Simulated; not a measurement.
# O6Ba2Sb2, a composed functional: a self-consistent calculation at fixed positions

Program: an electronic-structure code (development build), plane waves with its own PAW datasets. The cell is a known structure type with other elements put in, at an estimated volume, with no exact symmetry. It was generated, and needn't be a real material.

## Input

Lengths are in Å, energies in eV and positions fractional. Keys for the starting density, mixing and convergence are left out.

```yaml
crystal:
  lattice:
    - [4.58755601, 0.01374928, -0.01902617]
    - [0.01763757, 5.81961232, -0.01950535]
    - [-2.0140631, -0.02832014, 6.81952815]
  atoms:
    - { symbol: O, position: [0.178806, 0.020022, 0.323414] }
    - { symbol: O, position: [0.806859, 0.507314, 0.688175] }
    - { symbol: O, position: [0.788892, 0.981818, 0.683437] }
    - { symbol: O, position: [0.171639, 0.480171, 0.335219] }
    - { symbol: O, position: [0.657985, 0.239935, 0.10159] }
    - { symbol: O, position: [0.378727, 0.74342, 0.891392] }
    - { symbol: Ba, position: [0.306511, 0.235181, 0.699121] }
    - { symbol: Ba, position: [0.658312, 0.769074, 0.298117] }
    - { symbol: Sb, position: [0.088311, 0.251018, 0.147937] }
    - { symbol: Sb, position: [0.927045, 0.771823, 0.847836] }
kpoints:
  mp_grid: { grid: [4, 3, 3], shift: [0.5, 0.5, 0.0] }
magnetization:
  spin_polarized: false
scf:
  occupations: { method: gaussian, width: 0.0221 }
  lower_state_search: "off"
hamiltonian:
  pseudopotentials: { kind: paw }
  xc: { exchange: r2scan, correlation: pbesol }
basis:
  ecutwfc: 500
```

## Result

- Free energy: -28388.5397 eV per cell, -2838.8540 eV per atom (its zero depends on the PAW datasets)
- Energy extrapolated to zero smearing: -28388.5396 eV per cell
- Valence electrons: 86
- k-points at the start of the run: 18
- Spin: not polarised

Electrons near each atom are the smooth valence density's integral over a sphere (radii in Å: O 0.95, Ba 1.40, Sb 1.40). The spheres may overlap, only waves up to 11 Å⁻¹ are summed, and the values aren't ionic charges.

| Atom | Electrons |
|---|---|
| O 1 | 5.82 |
| O 2 | 5.72 |
| O 3 | 5.93 |
| O 4 | 5.76 |
| O 5 | 5.67 |
| O 6 | 5.61 |
| Ba 7 | 7.34 |
| Ba 8 | 7.33 |
| Sb 9 | 14.04 |
| Sb 10 | 14.16 |

Long-wave Fourier components of the smooth valence density, as its integral over the cell times exp(-iG·r), in electrons:

| h k l | d, Å | Re | Im |
|---|---|---|---|
| 0 0 1 | 6.811 | 9.60 | 0.85 |
| 0 1 0 | 5.819 | 3.16 | -0.66 |
| 0 1 -1 | 4.439 | 16.3 | -0.52 |
| 0 1 1 | 4.410 | -14.6 | 0.45 |
| 1 0 0 | 4.394 | 15.5 | -0.06 |
| 1 0 -1 | 4.297 | 15.9 | 1.32 |
| 1 1 0 | 3.513 | -11.6 | -0.59 |
| 1 -1 0 | 3.500 | 11.4 | 2.83 |
| 1 1 -1 | 3.470 | 18.8 | -0.95 |
| 1 -1 -1 | 3.444 | -16.5 | -0.36 |
| 0 0 2 | 3.405 | -22.4 | 0.99 |
| 1 0 1 | 3.287 | -9.40 | 0.16 |
| 1 0 -2 | 3.168 | -16.1 | -1.56 |
| 0 1 -2 | 2.948 | 26.0 | -0.93 |

This state isn't known to be the ground state.
